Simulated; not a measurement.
# F, PBE: a self-consistent calculation at fixed positions

Program: an electronic-structure code (development build), plane waves with its own PAW datasets. The system is an isolated atom, molecule or cluster in a periodic box.

## Input

Lengths are in Å, energies in eV and positions fractional. Keys for the starting density, mixing and convergence are left out.

```yaml
crystal:
  lattice:
    - [6.932471, 0.0, 0.0]
    - [0.0, 8.415837, 0.0]
    - [0.0, 0.0, 7.744264]
  atoms:
    - { symbol: F, position: [0.648675, 0.380058, 0.725752] }
kpoints:
  mp_grid: { grid: [1, 1, 1], shift: [0.0, 0.0, 0.0] }
magnetization:
  spin_polarized: false
scf:
  occupations: { method: fermi_dirac }
  lower_state_search: "off"
hamiltonian:
  pseudopotentials: { kind: paw }
  xc: pbe
basis:
  ecutwfc: 420
```

## Result

- Free energy: -804.0294 eV per cell, -804.0294 eV per atom (its zero depends on the PAW datasets)
- Energy extrapolated to zero smearing: -803.8942 eV per cell
- Valence electrons: 7
- k-points at the start of the run: 1
- Spin: not polarised

Electrons near each atom are the smooth valence density's integral over a sphere (radii in Å: F 0.96). The spheres may overlap, only waves up to 11 Å⁻¹ are summed, and the values aren't ionic charges.

| Atom | Electrons |
|---|---|
| F 1 | 6.24 |

Long-wave Fourier components of the smooth valence density, as its integral over the cell times exp(-iG·r), in electrons:

| h k l | d, Å | Re | Im |
|---|---|---|---|
| 0 1 0 | 8.416 | -4.91 | -4.61 |
| 0 0 1 | 7.744 | -1.01 | 6.61 |
| 1 0 0 | 6.933 | -3.93 | 5.31 |
| 0 1 1 | 5.699 | 5.06 | -3.97 |
| 0 1 -1 | 5.699 | -3.64 | 5.30 |
| 1 1 0 | 5.351 | 6.26 | -1.14 |
| 1 -1 0 | 5.351 | -0.74 | -6.32 |
| 1 0 1 | 5.165 | -4.45 | -4.49 |
| 1 0 -1 | 5.165 | 5.59 | 2.94 |
| 1 1 1 | 4.402 | 0.17 | 6.08 |
| 1 1 -1 | 4.402 | -1.99 | -5.75 |
| 1 -1 1 | 4.402 | 6.08 | 0.21 |
| 1 -1 -1 | 4.402 | -5.87 | 1.62 |
| 0 2 0 | 4.208 | 0.38 | 6.00 |

This state isn't known to be the ground state.
